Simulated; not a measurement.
# NiSn, PBE: a self-consistent calculation at fixed positions

Program: an electronic-structure code (development build), plane waves with its own PAW datasets. The cell is a known structure type with other elements put in, then strained and with its atoms displaced. It was generated, and needn't be a real material.

## Input

Lengths are in Å, energies in eV and positions fractional. Keys for the starting density, mixing and convergence are left out.

```yaml
crystal:
  lattice:
    - [-0.00371, 2.767426, 2.767859]
    - [2.772676, -0.00366, 2.767809]
    - [2.76863, 2.763331, 0.000386]
  atoms:
    - { symbol: Ni, position: [0.546319, 0.480955, 0.495547] }
    - { symbol: Sn, position: [0.999339, 0.994942, 0.985798] }
kpoints:
  mp_grid: { grid: [6, 6, 6], shift: [0.0, 0.5, 0.5] }
magnetization:
  spin_polarized: false
scf:
  occupations: { method: fermi_dirac }
  lower_state_search: "off"
hamiltonian:
  pseudopotentials: { kind: paw }
  xc: pbe
basis:
  ecutwfc: 420
```

## Result

- Free energy: -11863.5529 eV per cell, -5931.7764 eV per atom (its zero depends on the PAW datasets)
- Energy extrapolated to zero smearing: -11863.5301 eV per cell
- Valence electrons: 32
- k-points at the start of the run: 108
- Spin: not polarised

Electrons near each atom are the smooth valence density's integral over a sphere (radii in Å: Ni 1.38, Sn 1.40). The spheres may overlap, only waves up to 11 Å⁻¹ are summed, and the values aren't ionic charges.

| Atom | Electrons |
|---|---|
| Ni 1 | 17.39 |
| Sn 2 | 12.16 |

Long-wave Fourier components of the smooth valence density, as its integral over the cell times exp(-iG·r), in electrons:

| h k l | d, Å | Re | Im |
|---|---|---|---|
| 1 0 0 | 3.200 | -4.87 | 4.10 |
| 0 1 0 | 3.200 | -5.37 | -1.41 |
| 1 1 1 | 3.195 | -5.39 | 3.11 |
| 0 0 1 | 3.194 | -5.50 | 0.38 |
| 0 1 1 | 2.772 | 20.4 | 2.83 |
| 1 1 0 | 2.768 | 20.4 | -1.97 |
| 1 0 1 | 2.767 | 20.1 | -2.72 |
| 1 -1 0 | 1.961 | 14.6 | -4.28 |
| 1 2 1 | 1.959 | 15.4 | 0.55 |
| 1 0 -1 | 1.959 | 14.9 | -3.68 |
| 2 1 1 | 1.957 | 14.4 | -3.70 |
| 0 1 -1 | 1.957 | 15.3 | 0.66 |
| 1 1 2 | 1.956 | 15.2 | -0.12 |
| 0 2 1 | 1.673 | -4.62 | -1.75 |

This state isn't known to be the ground state.
